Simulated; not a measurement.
# BSi2N, r2SCAN: a self-consistent calculation at fixed positions

Program: an electronic-structure code (development build), plane waves with its own PAW datasets. The cell is a known structure type with other elements put in, at an estimated volume. It was generated, and needn't be a real material.

## Input

Lengths are in Å, energies in eV and positions fractional. Keys for the starting density, mixing and convergence are left out.

```yaml
crystal:
  lattice:
    - [2.968328, 0.0, 0.0]
    - [0.0, 2.938269, 0.0]
    - [0.0, 0.0, 4.211902]
  atoms:
    - { symbol: B, position: [0.5, 0.0, 0.124] }
    - { symbol: Si, position: [0.0, 0.0, 0.866] }
    - { symbol: Si, position: [0.0, 0.5, 0.631] }
    - { symbol: "N", position: [0.5, 0.5, 0.38] }
kpoints:
  mp_grid: { grid: [6, 6, 4], shift: [0.5, 0.0, 0.5] }
magnetization:
  spin_polarized: false
scf:
  occupations: { method: fermi_dirac }
  lower_state_search: "off"
hamiltonian:
  pseudopotentials: { kind: paw }
  xc: r2scan
basis:
  ecutwfc: 500
```

## Result

- Free energy: -1811.9410 eV per cell, -452.9853 eV per atom (its zero depends on the PAW datasets)
- Energy extrapolated to zero smearing: -1811.9321 eV per cell
- Valence electrons: 16
- k-points at the start of the run: 24
- Spin: not polarised

Electrons near each atom are the smooth valence density's integral over a sphere (radii in Å: B 1.15, Si 1.40, N 1.02). The spheres may overlap, only waves up to 11 Å⁻¹ are summed, and the values aren't ionic charges.

| Atom | Electrons |
|---|---|
| B 1 | 3.25 |
| Si 2 | 5.53 |
| Si 3 | 5.49 |
| N 4 | 5.11 |

Long-wave Fourier components of the smooth valence density, as its integral over the cell times exp(-iG·r), in electrons:

| h k l | d, Å | Re | Im |
|---|---|---|---|
| 0 0 1 | 4.212 | -1.42 | -0.91 |
| 1 0 0 | 2.968 | -2.29 | 0.00 |
| 0 1 0 | 2.938 | -1.79 | 0.00 |
| 1 0 1 | 2.426 | 1.41 | 3.51 |
| 1 0 -1 | 2.426 | 1.41 | -3.51 |
| 0 1 1 | 2.410 | 3.44 | 1.34 |
| 0 1 -1 | 2.410 | 3.44 | -1.34 |
| 0 0 2 | 2.106 | 0.11 | 1.65 |
| 1 1 0 | 2.088 | 1.73 | 0.00 |
| 1 -1 0 | 2.088 | 1.73 | 0.00 |
| 1 1 1 | 1.871 | -1.78 | -1.04 |
| 1 1 -1 | 1.871 | -1.78 | 1.04 |
| 1 -1 1 | 1.871 | -1.78 | -1.04 |
| 1 -1 -1 | 1.871 | -1.78 | 1.04 |

This state isn't known to be the ground state.
